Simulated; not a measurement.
# SeY, a composed functional: a self-consistent calculation at fixed positions

Program: an electronic-structure code (development build), plane waves with its own PAW datasets. The cell is a known structure type with other elements put in, at an estimated volume. It was generated, and needn't be a real material.

## Input

Lengths are in Å, energies in eV and positions fractional. Keys for the starting density, mixing and convergence are left out.

```yaml
crystal:
  lattice:
    - [0.0, 2.863071, 2.863071]
    - [2.863071, 0.0, 2.863071]
    - [2.863071, 2.863071, 0.0]
  atoms:
    - { symbol: Se, position: [0.5, 0.5, 0.5] }
    - { symbol: "Y", position: [0.0, 0.0, 0.0] }
kpoints:
  mp_grid: { grid: [5, 5, 5], shift: [0.0, 0.0, 0.0] }
magnetization:
  spin_polarized: false
scf:
  occupations: { method: fermi_dirac }
  lower_state_search: "off"
hamiltonian:
  pseudopotentials: { kind: paw }
  xc: { exchange: { b88: 0.69, rpbe: 0.31 }, correlation: lyp }
basis:
  ecutwfc: 420
```

## Result

- Free energy: -9341.0625 eV per cell, -4670.5312 eV per atom (its zero depends on the PAW datasets)
- Energy extrapolated to zero smearing: -9341.0432 eV per cell
- Valence electrons: 27
- k-points at the start of the run: 10
- Spin: not polarised

Electrons near each atom are the smooth valence density's integral over a sphere (radii in Å: Se 1.40, Y 1.40). The spheres may overlap, only waves up to 11 Å⁻¹ are summed, and the values aren't ionic charges.

| Atom | Electrons |
|---|---|
| Se 1 | 15.31 |
| Y 2 | 8.92 |

Long-wave Fourier components of the smooth valence density, as its integral over the cell times exp(-iG·r), in electrons:

| h k l | d, Å | Re | Im |
|---|---|---|---|
| 0 0 1 | 3.306 | -5.79 | 0.00 |
| 0 1 0 | 3.306 | -5.79 | 0.00 |
| 1 0 0 | 3.306 | -5.79 | 0.00 |
| 1 1 1 | 3.306 | -5.79 | 0.00 |
| 0 1 1 | 2.863 | 15.6 | 0.00 |
| 1 0 1 | 2.863 | 15.6 | 0.00 |
| 1 1 0 | 2.863 | 15.6 | 0.00 |
| 1 2 1 | 2.025 | 10.8 | 0.00 |
| 2 1 1 | 2.025 | 10.8 | 0.00 |
| 0 1 -1 | 2.025 | 10.8 | 0.00 |
| 1 0 -1 | 2.025 | 10.8 | 0.00 |
| 1 1 2 | 2.025 | 10.8 | 0.00 |
| 1 -1 0 | 2.025 | 10.8 | 0.00 |
| 1 1 -1 | 1.726 | -4.59 | 0.00 |

This state isn't known to be the ground state.
